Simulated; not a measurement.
# Ru4Sn2S10, a composed functional: a self-consistent calculation at fixed positions

Program: an electronic-structure code (development build), plane waves with its own PAW datasets. The cell is a known structure type with other elements put in, then strained and with its atoms displaced. It was generated, and needn't be a real material.

## Input

Lengths are in Å, energies in eV and positions fractional. Keys for the starting density, mixing and convergence are left out.

```yaml
crystal:
  lattice:
    - [7.248587, -0.064374, 0.021512]
    - [-0.092915, 10.505219, -0.041008]
    - [0.01087, -0.014356, 3.677514]
  atoms:
    - { symbol: Ru, position: [0.4439, 0.171023, 0.518287] }
    - { symbol: Ru, position: [0.557509, 0.824058, 0.520277] }
    - { symbol: Ru, position: [0.929911, 0.336996, 0.522039] }
    - { symbol: Ru, position: [0.085365, 0.676376, 0.486409] }
    - { symbol: Sn, position: [0.009052, 0.021367, 0.011032] }
    - { symbol: Sn, position: [0.506422, 0.506359, 0.014646] }
    - { symbol: S, position: [0.793334, 0.082433, 0.514491] }
    - { symbol: S, position: [0.224496, 0.924496, 0.508718] }
    - { symbol: S, position: [0.328916, 0.403253, 0.469345] }
    - { symbol: S, position: [0.695196, 0.578348, 0.559568] }
    - { symbol: S, position: [0.167296, 0.191827, 0.019192] }
    - { symbol: S, position: [0.869954, 0.804946, 0.034791] }
    - { symbol: S, position: [0.644481, 0.316684, 0.0556] }
    - { symbol: S, position: [0.324871, 0.679446, 0.979746] }
    - { symbol: S, position: [0.501918, 0.012803, 0.992634] }
    - { symbol: S, position: [0.996604, 0.483955, 0.992431] }
kpoints:
  mp_grid: { grid: [3, 2, 5], shift: [0.5, 0.5, 0.0] }
magnetization:
  spin_polarized: false
scf:
  occupations: { method: fermi_dirac }
  lower_state_search: "off"
hamiltonian:
  pseudopotentials: { kind: paw }
  xc: { exchange: r2scan, correlation: pbe }
basis:
  ecutwfc: 500
```

## Result

- Free energy: -44688.0406 eV per cell, -2793.0025 eV per atom (its zero depends on the PAW datasets)
- Energy extrapolated to zero smearing: -44687.7928 eV per cell
- Valence electrons: 152
- k-points at the start of the run: 15
- Spin: not polarised

Electrons near each atom are the smooth valence density's integral over a sphere (radii in Å: Ru 1.40, Sn 1.40, S 1.32). The spheres may overlap, only waves up to 11 Å⁻¹ are summed, and the values aren't ionic charges.

| Atom | Electrons |
|---|---|
| Ru 1 | 14.80 |
| Ru 2 | 14.60 |
| Ru 3 | 14.76 |
| Ru 4 | 14.71 |
| Sn 5 | 12.62 |
| Sn 6 | 12.83 |
| S 7 | 5.38 |
| S 8 | 5.31 |
| S 9 | 5.44 |
| S 10 | 5.49 |
| S 11 | 5.57 |
| S 12 | 5.25 |
| S 13 | 5.44 |
| S 14 | 5.48 |
| S 15 | 5.28 |
| S 16 | 5.31 |

Long-wave Fourier components of the smooth valence density, as its integral over the cell times exp(-iG·r), in electrons:

| h k l | d, Å | Re | Im |
|---|---|---|---|
| 0 1 0 | 10.504 | -1.20 | -2.18 |
| 1 0 0 | 7.248 | -3.00 | -2.20 |
| 1 -1 0 | 6.015 | -3.45 | -1.45 |
| 1 1 0 | 5.917 | 1.99 | -2.36 |
| 0 2 0 | 5.252 | -2.02 | -2.95 |
| 1 -2 0 | 4.289 | 13.1 | 1.73 |
| 1 2 0 | 4.217 | -13.0 | 2.41 |
| 0 0 1 | 3.677 | -19.0 | 1.35 |
| 2 0 0 | 3.624 | 39.0 | -1.86 |
| 0 3 0 | 3.501 | 0.88 | -7.94 |
| 0 1 -1 | 3.479 | -0.33 | -2.29 |
| 0 1 1 | 3.462 | -0.29 | -0.68 |
| 2 -1 0 | 3.445 | -20.3 | 2.46 |
| 2 1 0 | 3.407 | 21.3 | -2.58 |

This state isn't known to be the ground state.
